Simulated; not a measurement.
# Cr2O2Pb2, a composed functional: a self-consistent calculation at fixed positions

Program: an electronic-structure code (development build), plane waves with its own PAW datasets. The cell is a known structure type with other elements put in, then strained and with its atoms displaced. It was generated, and needn't be a real material.

## Input

Lengths are in Å, energies in eV and positions fractional. Keys for the starting density, mixing and convergence are left out.

```yaml
crystal:
  lattice:
    - [3.808637, -0.018869, -0.023965]
    - [-0.015787, 3.240088, -0.010903]
    - [-0.051864, -0.028203, 7.895571]
  atoms:
    - { symbol: Cr, position: [0.241446, 0.272789, 0.098715], spin: 3.0 }
    - { symbol: Cr, position: [0.760953, 0.736473, 0.910203], spin: -3.0 }
    - { symbol: O, position: [0.235701, 0.758575, 0.96216] }
    - { symbol: O, position: [0.752492, 0.269144, 0.033213] }
    - { symbol: Pb, position: [0.24618, 0.736058, 0.331996] }
    - { symbol: Pb, position: [0.750917, 0.242359, 0.67828] }
kpoints:
  mp_grid: { grid: [3, 3, 1], shift: [0, 0, 0] }
magnetization:
  spin_polarized: true
scf:
  occupations: { method: fermi_dirac }
hamiltonian:
  pseudopotentials: { kind: paw }
  xc:
    exchange: pbe
    correlation: pbe
    exx: { coeff: 0.488, omega: 0.231 }
basis:
  ecutwfc: 420
```

## Result

The hybrid ran on the mesh above. Its free energy and density were then corrected to a 5×6×3 mesh, by adding the change that a PBE run showed between the two meshes.

- Free energy: -31711.6149 eV per cell, -5285.2692 eV per atom (its zero depends on the PAW datasets)
- Valence electrons: 68
- k-points at the start of the run: 5
- Spin: collinear
- Total spin moment of the cell: about 1.1 μB

Electrons near each atom are the smooth valence density's integral over a sphere (radii in Å: Cr 1.40, O 0.95, Pb 1.40). The spheres may overlap, only waves up to 11 Å⁻¹ are summed, and the values aren't ionic charges. The spin moments are the program's own, from other spheres that don't overlap.

| Atom | Electrons | Spin moment, μB |
|---|---|---|
| Cr 1 | 14.34 | 2.77 |
| Cr 2 | 14.62 | -2.21 |
| O 3 | 5.94 | 0.05 |
| O 4 | 5.95 | -0.02 |
| Pb 5 | 12.18 | -0.01 |
| Pb 6 | 12.23 | 0.15 |

Long-wave Fourier components of the smooth valence density, as its integral over the cell times exp(-iG·r), in electrons:

| h k l | d, Å | Re | Im |
|---|---|---|---|
| 0 0 1 | 7.895 | 21.1 | -0.07 |
| 0 0 2 | 3.947 | 6.51 | 0.49 |
| 1 0 0 | 3.808 | 2.14 | -0.02 |
| 1 0 -1 | 3.447 | 25.8 | 0.71 |
| 1 0 1 | 3.413 | -22.8 | 0.73 |
| 0 1 0 | 3.240 | -2.87 | -0.04 |
| 0 1 -1 | 3.005 | -2.57 | -1.50 |
| 0 1 1 | 2.990 | -1.26 | 1.34 |
| 1 0 -2 | 2.759 | 2.23 | -0.09 |
| 1 0 2 | 2.723 | -0.88 | 0.63 |
| 0 0 3 | 2.632 | 15.6 | -0.69 |
| 0 1 -2 | 2.513 | 27.5 | 1.27 |
| 0 1 2 | 2.496 | -28.9 | 1.48 |
| 1 -1 0 | 2.480 | -3.60 | 0.08 |

This state isn't known to be the ground state.
